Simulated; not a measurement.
# Te2Mn2Cl7F2, LDA +U: a self-consistent calculation at fixed positions

Program: an electronic-structure code (development build), plane waves with its own PAW datasets. The cell is a known structure type with other elements put in, at an estimated volume. It was generated, and needn't be a real material.

## Input

Lengths are in Å, energies in eV and positions fractional. Keys for the starting density, mixing and convergence are left out.

```yaml
crystal:
  lattice:
    - [5.98817781, 0.0, 0.0]
    - [-0.28771969, 6.26369284, 0.0]
    - [-0.25425806, -2.78500521, 8.43249941]
  atoms:
    - { symbol: Te, position: [0.28185, 0.69072, 0.17625], spin: 0.0 }
    - { symbol: Te, position: [0.71815, 0.30928, 0.82375], spin: 0.0 }
    - { symbol: Mn, position: [0.24744, 0.65149, 0.63469], spin: 4.5 }
    - { symbol: Mn, position: [0.75256, 0.34851, 0.36531], spin: 4.5 }
    - { symbol: Cl, position: [0.0771, 0.6035, 0.3735], spin: 0.0 }
    - { symbol: Cl, position: [0.9229, 0.3965, 0.6265], spin: 0.0 }
    - { symbol: Cl, position: [0.5139, 0.4005, 0.1472], spin: 0.0 }
    - { symbol: Cl, position: [0.4861, 0.5995, 0.8528], spin: 0.0 }
    - { symbol: Cl, position: [0.0, 0.5, 0.0], spin: 0.0 }
    - { symbol: Cl, position: [0.1536, 0.9444, 0.7641], spin: 0.0 }
    - { symbol: Cl, position: [0.8464, 0.0556, 0.2359], spin: 0.0 }
    - { symbol: F, position: [0.5746, 0.7462, 0.5158], spin: 0.0 }
    - { symbol: F, position: [0.4254, 0.2538, 0.4842], spin: 0.0 }
kpoints:
  mp_grid: { grid: [3, 3, 2], shift: [0.0, 0.0, 0.5] }
magnetization:
  spin_polarized: true
scf:
  occupations: { method: cold, width: 0.0962 }
  lower_state_search: "off"
hamiltonian:
  pseudopotentials: { kind: paw }
  xc: lda
  hubbard:
    projectors: all-electron-ortho-atomic
    sites: [{ species: Mn, l: d, u_eff: 3.78 }]
basis:
  ecutwfc: 420
```

## Result

- Free energy: -30229.1751 eV per cell, -2325.3212 eV per atom (its zero depends on the PAW datasets)
- Energy extrapolated to zero smearing: -30229.1748 eV per cell
- Valence electrons: 125
- k-points at the start of the run: 9
- Spin: collinear
- Total spin moment of the cell: about 9.1 μB

Electrons near each atom are the smooth valence density's integral over a sphere (radii in Å: Te 1.40, Mn 1.40, Cl 1.28, F 0.96). The spheres may overlap, only waves up to 11 Å⁻¹ are summed, and the values aren't ionic charges. The spin moments are the program's own, from other spheres that don't overlap.

| Atom | Electrons | Spin moment, μB |
|---|---|---|
| Te 1 | 14.22 | -0.07 |
| Te 2 | 14.22 | -0.07 |
| Mn 3 | 14.48 | 3.77 |
| Mn 4 | 14.48 | 3.77 |
| Cl 5 | 6.32 | -0.02 |
| Cl 6 | 6.32 | -0.02 |
| Cl 7 | 6.27 | 0.01 |
| Cl 8 | 6.27 | 0.01 |
| Cl 9 | 6.46 | 0.00 |
| Cl 10 | 6.43 | 0.06 |
| Cl 11 | 6.43 | 0.06 |
| F 12 | 6.58 | 0.04 |
| F 13 | 6.58 | 0.04 |

Long-wave Fourier components of the smooth valence density, as its integral over the cell times exp(-iG·r), in electrons:

| h k l | d, Å | Re | Im |
|---|---|---|---|
| 0 0 1 | 8.432 | -13.2 | 0.00 |
| 1 0 0 | 5.976 | -5.71 | 0.00 |
| 0 1 0 | 5.948 | -38.6 | 0.00 |
| 0 1 -1 | 5.790 | 1.67 | 0.00 |
| 1 0 -1 | 4.983 | -0.43 | 0.00 |
| 1 0 1 | 4.775 | 4.69 | 0.00 |
| 1 -1 0 | 4.343 | -38.6 | 0.00 |
| 0 1 1 | 4.270 | 1.91 | 0.00 |
| 0 0 2 | 4.216 | -12.2 | 0.00 |
| 1 -1 1 | 4.212 | 8.44 | 0.00 |
| 1 1 -1 | 4.107 | -3.09 | 0.00 |
| 0 1 -2 | 4.099 | -32.2 | 0.00 |
| 1 1 0 | 4.099 | 43.4 | 0.00 |
| 1 -1 -1 | 3.585 | 1.45 | 0.00 |

This state isn't known to be the ground state.
